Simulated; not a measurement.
# V2Cl6, PBE +U with spin-orbit coupling: a self-consistent calculation at fixed positions

Program: an electronic-structure code (development build), plane waves with its own PAW datasets. The cell is a known structure type with other elements put in, then strained and with its atoms displaced. It was generated, and needn't be a real material.

## Input

Lengths are in Å, energies in eV and positions fractional. Keys for the starting density, mixing and convergence are left out.

```yaml
crystal:
  lattice:
    - [6.874638, -0.004722, 0.082636]
    - [-3.367058, 1.696031, 5.668906]
    - [-3.433229, -5.22663, 0.007964]
  atoms:
    - { symbol: V, position: [0.945836, 0.958673, 0.93951], spin: 2, spin_axis: [0.52231, 0.74875, -0.40812] }
    - { symbol: V, position: [0.02726, 0.497365, 0.537082], spin: 2, spin_axis: [0.52231, 0.74875, -0.40812] }
    - { symbol: Cl, position: [0.852371, 0.67858, 0.201151] }
    - { symbol: Cl, position: [0.096917, 0.808277, 0.87196] }
    - { symbol: Cl, position: [0.500163, 0.758829, 0.654301] }
    - { symbol: Cl, position: [0.079549, 0.25375, 0.765168] }
    - { symbol: Cl, position: [0.851105, 0.252512, 0.090751] }
    - { symbol: Cl, position: [0.534125, 0.231403, 0.322547] }
kpoints:
  mp_grid: { grid: [4, 3, 4], shift: [0.0, 0.5, 0.5] }
magnetization:
  noncollinear: true
  spin_orbit: true
scf:
  occupations: { method: fermi_dirac }
hamiltonian:
  pseudopotentials: { kind: paw_fr }
  xc: pbe
  hubbard:
    sites: [{ species: V, l: d, u_eff: 6.07 }]
    projectors: all-electron-ortho-atomic
basis:
  ecutwfc: 420
```

## Result

- Free energy: -12301.0263 eV per cell, -1537.6283 eV per atom (its zero depends on the PAW datasets)
- Energy extrapolated to zero smearing: -12301.0244 eV per cell
- Valence electrons: 68
- k-points at the start of the run: 48
- Spin: spinor wavefunctions
- Total spin moment of the cell: about (3.4, 2.0, 0.7) μB

Electrons near each atom are the smooth valence density's integral over a sphere (radii in Å: V 1.40, Cl 1.28). The spheres may overlap, only waves up to 11 Å⁻¹ are summed, and the values aren't ionic charges. The spin moments are the program's own, under a smooth weight round each atom that overlaps its neighbours', so an atom can show some of a neighbour's spin and they needn't add up to the total.

| Atom | Electrons | Spin moment (x, y, z), μB |
|---|---|---|
| V 1 | 12.48 | 1.49, 0.81, 0.28 |
| V 2 | 11.86 | 1.56, 1.00, 0.32 |
| Cl 3 | 6.26 | -0.02, -0.01, 0.00 |
| Cl 4 | 6.47 | 0.06, 0.03, 0.01 |
| Cl 5 | 6.34 | 0.04, 0.02, 0.01 |
| Cl 6 | 6.42 | 0.04, 0.02, 0.01 |
| Cl 7 | 6.19 | -0.03, -0.02, -0.01 |
| Cl 8 | 6.22 | -0.05, -0.03, -0.01 |

Eigenvalues of the Hubbard occupation matrices (spin and orbital together):

- V 1 3d: 0.05 0.08 0.10 0.14 0.18 0.24 0.24 0.34 0.98 0.99
- V 2 3d: 0.03 0.05 0.07 0.12 0.13 0.20 0.22 0.42 0.99 0.99

Long-wave Fourier components of the smooth valence density, as the integral over the cell of the density times exp(-iG·r), in electrons:

| h k l | d, Å | Re | Im |
|---|---|---|---|
| 0 1 0 | 5.725 | -0.03 | 1.53 |
| 1 0 -1 | 5.462 | 0.39 | -2.38 |
| 1 -1 0 | 5.400 | -2.79 | 0.91 |
| 0 0 1 | 5.027 | 4.64 | 6.96 |
| 1 0 0 | 4.844 | 24.8 | 6.07 |
| 1 -1 -1 | 4.749 | 30.1 | -8.20 |
| 0 1 -1 | 4.430 | 25.2 | -2.58 |
| 1 1 -1 | 3.456 | 12.6 | 0.69 |
| 2 -1 -1 | 3.437 | 7.66 | -0.64 |
| 1 -2 0 | 3.390 | 10.8 | -7.05 |
| 0 1 1 | 3.348 | 11.3 | 5.32 |
| 1 -1 1 | 3.110 | 4.57 | 0.54 |
| 1 0 -2 | 3.107 | 8.80 | -1.90 |
| 1 1 0 | 2.989 | -0.77 | 3.40 |

This state isn't known to be the ground state.
